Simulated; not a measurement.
# Sc2Al2O2C2, PBEsol: a self-consistent calculation at fixed positions

Program: an electronic-structure code (development build), plane waves with its own PAW datasets. The cell is strained, with displaced atoms. It was generated, and needn't be a real material.

## Input

Lengths are in Å, energies in eV and positions fractional. Keys for the starting density, mixing and convergence are left out.

```yaml
crystal:
  lattice:
    - [1.621549, 2.799363, -0.013349]
    - [-1.574936, 2.772451, -0.006976]
    - [-0.035164, -1.893408, 9.776538]
  atoms:
    - { symbol: Sc, position: [0.986064, 0.001284, 0.998646] }
    - { symbol: Sc, position: [0.510922, 0.488223, 0.499485] }
    - { symbol: Al, position: [0.745652, 0.746468, 0.219047] }
    - { symbol: Al, position: [0.261433, 0.268383, 0.781705] }
    - { symbol: O, position: [0.199959, 0.196004, 0.59816] }
    - { symbol: O, position: [0.803625, 0.803133, 0.40203] }
    - { symbol: C, position: [0.612962, 0.628113, 0.854147] }
    - { symbol: C, position: [0.377136, 0.392254, 0.14237] }
kpoints:
  mp_grid: { grid: [6, 7, 2], shift: [0.0, 0.5, 0.0] }
magnetization:
  spin_polarized: false
scf:
  occupations: { method: gaussian, width: 0.0379 }
  lower_state_search: "off"
hamiltonian:
  pseudopotentials: { kind: paw }
  xc: pbesol
basis:
  ecutwfc: 420
```

## Result

- Free energy: -6895.5669 eV per cell, -861.9459 eV per atom (its zero depends on the PAW datasets)
- Energy extrapolated to zero smearing: -6895.5669 eV per cell
- Valence electrons: 48
- k-points at the start of the run: 44
- Spin: not polarised

Electrons near each atom are the smooth valence density's integral over a sphere (radii in Å: Sc 1.40, Al 1.40, O 0.95, C 1.06). The spheres may overlap, only waves up to 11 Å⁻¹ are summed, and the values aren't ionic charges.

| Atom | Electrons |
|---|---|
| Sc 1 | 10.06 |
| Sc 2 | 10.23 |
| Al 3 | 3.39 |
| Al 4 | 3.44 |
| O 5 | 5.83 |
| O 6 | 5.84 |
| C 7 | 4.02 |
| C 8 | 4.00 |

Long-wave Fourier components of the smooth valence density, as its integral over the cell times exp(-iG·r), in electrons:

| h k l | d, Å | Re | Im |
|---|---|---|---|
| 0 0 1 | 9.770 | -3.66 | 0.11 |
| 0 0 2 | 4.885 | 16.2 | 0.17 |
| 0 0 3 | 3.256 | -3.29 | -0.05 |
| 1 0 0 | 2.778 | -0.70 | 0.79 |
| 1 1 -1 | 2.775 | -0.95 | 0.54 |
| 1 0 -1 | 2.747 | 4.48 | 0.15 |
| 0 1 0 | 2.740 | -0.53 | -0.24 |
| 1 1 0 | 2.733 | 4.72 | 0.58 |
| 0 1 -1 | 2.705 | 4.41 | 0.29 |
| 1 1 -2 | 2.610 | 10.0 | 0.53 |
| 1 0 1 | 2.603 | 9.72 | -0.04 |
| 0 1 1 | 2.576 | 9.56 | 0.63 |
| 1 0 -2 | 2.528 | 11.3 | 0.76 |
| 1 1 1 | 2.509 | 11.1 | 0.29 |

This state isn't known to be the ground state.
